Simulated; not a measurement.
# Zr2P2, PBE: a self-consistent calculation at fixed positions

Program: an electronic-structure code (development build), plane waves with its own PAW datasets. The cell is a crystal's, with a point defect. It was generated, and needn't be a real material.

## Input

Lengths are in Å, energies in eV and positions fractional. Keys for the starting density, mixing and convergence are left out.

```yaml
crystal:
  lattice:
    - [-2.670785, 5.376761, 2.659423]
    - [2.692456, 0.006047, 2.669]
    - [2.689801, 2.693537, 0.008702]
  atoms:
    - { symbol: Zr, position: [0.93897, 0.019772, 0.983182] }
    - { symbol: P, position: [0.49522, 0.376493, 0.982633] }
    - { symbol: Zr, position: [0.279874, 0.682259, 0.4672] }
    - { symbol: P, position: [0.739259, 0.235755, 0.560462] }
kpoints:
  mp_grid: { grid: [3, 6, 6], shift: [0.0, 0.0, 0.0] }
magnetization:
  spin_polarized: false
scf:
  occupations: { method: tetrahedron }
  lower_state_search: "off"
hamiltonian:
  pseudopotentials: { kind: paw }
  xc: pbe
basis:
  ecutwfc: 420
```

## Result

- Free energy: -9878.6025 eV per cell, -2469.6506 eV per atom (its zero depends on the PAW datasets)
- Valence electrons: 34
- k-points at the start of the run: 56
- Spin: not polarised

Electrons near each atom are the smooth valence density's integral over a sphere (radii in Å: Zr 1.40, P 1.39). The spheres may overlap, only waves up to 11 Å⁻¹ are summed, and the values aren't ionic charges.

| Atom | Electrons |
|---|---|
| Zr 1 | 10.37 |
| P 2 | 4.85 |
| Zr 3 | 10.22 |
| P 4 | 5.01 |

Long-wave Fourier components of the smooth valence density, as its integral over the cell times exp(-iG·r), in electrons:

| h k l | d, Å | Re | Im |
|---|---|---|---|
| 1 0 0 | 6.173 | 3.18 | -2.24 |
| 0 1 1 | 3.244 | 9.58 | -4.94 |
| 1 0 1 | 3.240 | 2.82 | 7.22 |
| 0 1 0 | 3.219 | 2.48 | 1.48 |
| 1 1 1 | 3.103 | -0.54 | 1.62 |
| 1 -1 0 | 3.094 | -0.17 | 5.25 |
| 0 0 1 | 3.090 | 0.24 | 0.39 |
| 2 0 0 | 3.087 | -1.28 | 6.55 |
| 2 0 1 | 2.689 | 11.0 | 2.90 |
| 1 -1 -1 | 2.686 | 10.5 | -2.30 |
| 1 1 0 | 2.662 | 11.9 | 3.61 |
| 2 -1 0 | 2.463 | 5.31 | 6.35 |
| 2 1 1 | 2.461 | 1.42 | 5.65 |
| 1 0 -1 | 2.449 | 5.52 | 4.47 |

This state isn't known to be the ground state.
